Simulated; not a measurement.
# Tl2Ga2Li4, PBE: a self-consistent calculation at fixed positions

Program: an electronic-structure code (development build), plane waves with its own PAW datasets. The cell is a known structure type with other elements put in, then strained and with its atoms displaced. It was generated, and needn't be a real material.

## Input

Lengths are in Å, energies in eV and positions fractional. Keys for the starting density, mixing and convergence are left out.

```yaml
crystal:
  lattice:
    - [-0.079459, 0.011373, 5.708966]
    - [3.600625, -3.52192, 2.797488]
    - [3.643826, 3.485662, -2.897205]
  atoms:
    - { symbol: Tl, position: [0.289638, 0.940362, 0.019439] }
    - { symbol: Tl, position: [0.693859, 0.071304, 0.947486] }
    - { symbol: Ga, position: [0.763376, 0.502475, 0.52023] }
    - { symbol: Ga, position: [0.257957, 0.485732, 0.52719] }
    - { symbol: Li, position: [0.666473, 0.466256, 0.817106] }
    - { symbol: Li, position: [0.105898, 0.189812, 0.48857] }
    - { symbol: Li, position: [0.344458, 0.49834, 0.177995] }
    - { symbol: Li, position: [0.888325, 0.800324, 0.523567] }
kpoints:
  mp_grid: { grid: [4, 4, 4], shift: [0.5, 0.5, 0.5] }
magnetization:
  spin_polarized: false
scf:
  occupations: { method: fermi_dirac }
  lower_state_search: "off"
hamiltonian:
  pseudopotentials: { kind: paw }
  xc: pbe
basis:
  ecutwfc: 420
```

## Result

- Free energy: -31269.6380 eV per cell, -3908.7047 eV per atom (its zero depends on the PAW datasets)
- Energy extrapolated to zero smearing: -31269.5845 eV per cell
- Valence electrons: 64
- k-points at the start of the run: 32
- Spin: not polarised

Electrons near each atom are the smooth valence density's integral over a sphere (radii in Å: Tl 1.40, Ga 1.40, Li 1.40). The spheres may overlap, only waves up to 11 Å⁻¹ are summed, and the values aren't ionic charges.

| Atom | Electrons |
|---|---|
| Tl 1 | 11.35 |
| Tl 2 | 11.38 |
| Ga 3 | 12.13 |
| Ga 4 | 12.16 |
| Li 5 | 3.42 |
| Li 6 | 3.28 |
| Li 7 | 2.94 |
| Li 8 | 3.30 |

Long-wave Fourier components of the smooth valence density, as its integral over the cell times exp(-iG·r), in electrons:

| h k l | d, Å | Re | Im |
|---|---|---|---|
| 0 1 0 | 5.066 | -6.92 | -1.99 |
| 0 0 1 | 5.015 | -5.27 | 5.60 |
| 1 0 -1 | 4.544 | -3.03 | -0.30 |
| 1 0 0 | 4.436 | -4.17 | -0.14 |
| 1 1 0 | 4.423 | 1.89 | 0.20 |
| 1 1 -1 | 4.420 | 8.12 | -0.29 |
| 0 1 1 | 3.621 | 32.9 | -1.32 |
| 0 1 -1 | 3.509 | 29.1 | 1.58 |
| 2 1 -1 | 2.854 | -23.7 | 0.02 |
| 1 -1 -1 | 2.844 | -11.7 | 0.34 |
| 1 0 -2 | 2.822 | 8.65 | -0.09 |
| 1 -1 0 | 2.790 | -3.19 | -1.09 |
| 1 2 0 | 2.781 | 2.50 | -0.88 |
| 1 1 1 | 2.768 | 3.57 | 0.02 |

This state isn't known to be the ground state.
